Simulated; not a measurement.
# Tm3Sn3Rh3, PBE: a self-consistent calculation at fixed positions

Program: an electronic-structure code (development build), plane waves with its own PAW datasets. The cell is a crystal's, with a point defect. It was generated, and needn't be a real material.

## Input

Lengths are in Å, energies in eV and positions fractional. Keys for the starting density, mixing and convergence are left out.

```yaml
crystal:
  lattice:
    - [4.084189, 6.840021, 0.011584]
    - [-3.567459, 6.541686, -0.093645]
    - [0.051518, -0.023195, 3.865764]
  atoms:
    - { symbol: Tm, position: [0.717323, 0.252189, 0.510237] }
    - { symbol: Sn, position: [0.262802, 0.009099, 0.458496] }
    - { symbol: Sn, position: [0.014775, 0.725116, 0.513971] }
    - { symbol: Rh, position: [0.332433, 0.321848, 0.44611] }
    - { symbol: Rh, position: [0.651216, 0.669435, 0.526048] }
    - { symbol: Tm, position: [0.409155, 0.578537, 0.975353] }
    - { symbol: Tm, position: [0.590182, 0.980825, 0.013983] }
    - { symbol: Sn, position: [0.024493, 0.390264, 0.019739] }
    - { symbol: Rh, position: [0.039718, 0.007569, 0.998234] }
kpoints:
  mp_grid: { grid: [3, 3, 5], shift: [0.5, 0.0, 0.5] }
magnetization:
  spin_polarized: false
scf:
  occupations: { method: fermi_dirac }
  lower_state_search: "off"
hamiltonian:
  pseudopotentials: { kind: paw }
  xc: pbe
basis:
  ecutwfc: 420
```

## Result

- Free energy: -76019.5032 eV per cell, -8446.6115 eV per atom (its zero depends on the PAW datasets)
- Energy extrapolated to zero smearing: -76018.9163 eV per cell
- Valence electrons: 162
- k-points at the start of the run: 23
- Spin: not polarised

Electrons near each atom are the smooth valence density's integral over a sphere (radii in Å: Tm 1.40, Sn 1.40, Rh 1.40). The spheres may overlap, only waves up to 11 Å⁻¹ are summed, and the values aren't ionic charges.

| Atom | Electrons |
|---|---|
| Tm 1 | 21.00 |
| Sn 2 | 12.46 |
| Sn 3 | 12.22 |
| Rh 4 | 16.32 |
| Rh 5 | 16.17 |
| Tm 6 | 20.93 |
| Tm 7 | 20.94 |
| Sn 8 | 12.19 |
| Rh 9 | 16.34 |

Long-wave Fourier components of the smooth valence density, as the integral over the cell of the density times exp(-iG·r), in electrons:

| h k l | d, Å | Re | Im |
|---|---|---|---|
| 1 0 0 | 6.860 | -17.9 | 0.41 |
| 1 1 0 | 6.675 | 8.87 | 2.71 |
| 0 1 0 | 6.415 | 4.09 | -5.93 |
| 2 1 0 | 3.981 | 6.40 | -4.56 |
| 0 0 1 | 3.864 | -3.85 | -2.59 |
| 1 -1 0 | 3.816 | 6.27 | 9.09 |
| 1 2 0 | 3.721 | -0.85 | -8.66 |
| 2 0 0 | 3.430 | 7.92 | -16.3 |
| 1 0 1 | 3.393 | -6.54 | -11.4 |
| 1 1 -1 | 3.365 | -0.01 | -9.38 |
| 0 1 -1 | 3.355 | 17.1 | 16.4 |
| 1 0 -1 | 3.341 | 5.78 | -10.6 |
| 2 2 0 | 3.338 | 27.4 | -3.56 |
| 1 1 1 | 3.325 | 3.13 | 5.99 |

This state isn't known to be the ground state. Spin polarisation was switched off, and a magnetic state may lie much lower.
